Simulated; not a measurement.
# O5Li5Bi, a composed functional: a self-consistent calculation at fixed positions

Program: an electronic-structure code (development build), plane waves with its own PAW datasets. The cell is a known structure type with other elements put in, at an estimated volume, with no exact symmetry. It was generated, and needn't be a real material.

## Input

Lengths are in Å, energies in eV and positions fractional. Keys for the starting density, mixing and convergence are left out.

```yaml
crystal:
  lattice:
    - [0.00516017, 4.08454945, -0.04304758]
    - [4.74503972, -2.03607781, 0.02036955]
    - [1.89018738, 0.06058752, -5.50650418]
  atoms:
    - { symbol: O, position: [0.506348, 0.987389, 0.928423] }
    - { symbol: O, position: [0.796828, 0.673533, 0.27295] }
    - { symbol: Li, position: [0.271057, 0.552486, 0.343299] }
    - { symbol: Bi, position: [0.013084, 0.999147, 0.983053] }
    - { symbol: Li, position: [0.718618, 0.413039, 0.673789] }
    - { symbol: O, position: [0.17706, 0.337711, 0.635466] }
    - { symbol: Li, position: [0.994739, 0.940538, 0.44144] }
    - { symbol: Li, position: [0.661507, 0.289939, 0.178767] }
    - { symbol: O, position: [0.863128, 0.69202, 0.810398] }
    - { symbol: O, position: [0.109268, 0.258864, 0.147591] }
    - { symbol: Li, position: [0.29552, 0.598195, 0.83067] }
kpoints:
  mp_grid: { grid: [5, 4, 3], shift: [0.5, 0.5, 0.0] }
magnetization:
  spin_polarized: false
scf:
  occupations: { method: fermi_dirac }
  lower_state_search: "off"
hamiltonian:
  pseudopotentials: { kind: paw }
  xc: { exchange: r2scan, correlation: pbe }
basis:
  ecutwfc: 500
```

## Result

- Free energy: -16282.3608 eV per cell, -1480.2146 eV per atom (its zero depends on the PAW datasets)
- Energy extrapolated to zero smearing: -16282.3608 eV per cell
- Valence electrons: 60
- k-points at the start of the run: 30
- Spin: not polarised

Electrons near each atom are the smooth valence density's integral over a sphere (radii in Å: O 0.95, Li 1.40, Bi 1.40). The spheres may overlap, only waves up to 11 Å⁻¹ are summed, and the values aren't ionic charges.

| Atom | Electrons |
|---|---|
| O 1 | 5.83 |
| O 2 | 5.88 |
| Li 3 | 4.05 |
| Bi 4 | 13.98 |
| Li 5 | 3.89 |
| O 6 | 5.77 |
| Li 7 | 3.68 |
| Li 8 | 3.24 |
| O 9 | 5.80 |
| O 10 | 5.97 |
| Li 11 | 3.72 |

Long-wave Fourier components of the smooth valence density, as the integral over the cell of the density times exp(-iG·r), in electrons:

| h k l | d, Å | Re | Im |
|---|---|---|---|
| 0 0 1 | 5.505 | 15.3 | 2.49 |
| 0 1 0 | 4.490 | 3.81 | -0.13 |
| 0 1 1 | 4.214 | 13.3 | 1.02 |
| 1 -1 0 | 3.724 | 15.1 | 0.06 |
| 1 0 0 | 3.711 | 15.2 | 0.22 |
| 1 0 1 | 3.323 | 5.45 | -0.34 |
| 1 -1 -1 | 3.264 | 1.55 | 2.17 |
| 0 1 -1 | 3.030 | 14.1 | 0.14 |
| 1 -1 1 | 2.931 | 2.28 | -3.96 |
| 1 0 -1 | 2.879 | 1.11 | 2.50 |
| 0 1 2 | 2.784 | 0.85 | 2.18 |
| 0 0 2 | 2.753 | -2.04 | 2.01 |
| 1 1 1 | 2.470 | -0.58 | -4.18 |
| 1 -2 -1 | 2.452 | 3.07 | 3.29 |

This state isn't known to be the ground state.
